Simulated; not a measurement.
# Cu2S2Ni2O2, PBE: a self-consistent calculation at fixed positions

Program: an electronic-structure code (development build), plane waves with its own PAW datasets. The cell is a known structure type with other elements put in, then strained and with its atoms displaced. It was generated, and needn't be a real material.

## Input

Lengths are in Å, energies in eV and positions fractional. Keys for the starting density, mixing and convergence are left out.

```yaml
crystal:
  lattice:
    - [3.743803, 0.005143, 0.008193]
    - [0.005143, 3.795393, -0.023283]
    - [0.018532, -0.052665, 9.089814]
  atoms:
    - { symbol: Cu, position: [0.704742, 0.271514, 0.506606] }
    - { symbol: Cu, position: [0.241579, 0.746435, 0.502691] }
    - { symbol: S, position: [0.202525, 0.254311, 0.357094] }
    - { symbol: S, position: [0.763122, 0.759584, 0.638239] }
    - { symbol: Ni, position: [0.295146, 0.751046, 0.01583] }
    - { symbol: Ni, position: [0.723956, 0.256005, 0.000527] }
    - { symbol: O, position: [0.285049, 0.269014, 0.926394] }
    - { symbol: O, position: [0.735729, 0.773526, 0.053577] }
kpoints:
  mp_grid: { grid: [5, 5, 2], shift: [0.0, 0.5, 0.5] }
magnetization:
  spin_polarized: false
scf:
  occupations: { method: fermi_dirac }
  lower_state_search: "off"
hamiltonian:
  pseudopotentials: { kind: paw }
  xc: pbe
basis:
  ecutwfc: 420
```

## Result

- Free energy: -27864.8865 eV per cell, -3483.1108 eV per atom (its zero depends on the PAW datasets)
- Energy extrapolated to zero smearing: -27864.7580 eV per cell
- Valence electrons: 98
- k-points at the start of the run: 25
- Spin: not polarised

Electrons near each atom are the smooth valence density's integral over a sphere (radii in Å: Cu 1.40, S 1.32, Ni 1.38, O 0.95). The spheres may overlap, only waves up to 11 Å⁻¹ are summed, and the values aren't ionic charges.

| Atom | Electrons |
|---|---|
| Cu 1 | 18.97 |
| Cu 2 | 19.00 |
| S 3 | 5.34 |
| S 4 | 5.47 |
| Ni 5 | 18.23 |
| Ni 6 | 18.13 |
| O 7 | 5.59 |
| O 8 | 5.73 |

Long-wave Fourier components of the smooth valence density, as its integral over the cell times exp(-iG·r), in electrons:

| h k l | d, Å | Re | Im |
|---|---|---|---|
| 0 0 1 | 9.089 | 1.60 | -0.12 |
| 0 0 2 | 4.545 | 69.7 | -4.22 |
| 0 1 0 | 3.795 | -2.71 | 0.13 |
| 1 0 0 | 3.744 | -10.4 | 0.03 |
| 0 1 -1 | 3.517 | 1.61 | 0.30 |
| 0 1 1 | 3.487 | 2.56 | -0.42 |
| 1 0 1 | 3.467 | -7.78 | 0.61 |
| 1 0 -1 | 3.457 | -2.18 | 1.84 |
| 0 0 3 | 3.030 | 5.12 | -0.74 |
| 0 1 -2 | 2.930 | -15.4 | 1.67 |
| 0 1 2 | 2.896 | 10.2 | -0.01 |
| 1 0 2 | 2.896 | -1.21 | 2.01 |
| 1 0 -2 | 2.884 | -19.0 | -0.10 |
| 1 1 0 | 2.669 | 40.2 | 2.39 |

This state isn't known to be the ground state.
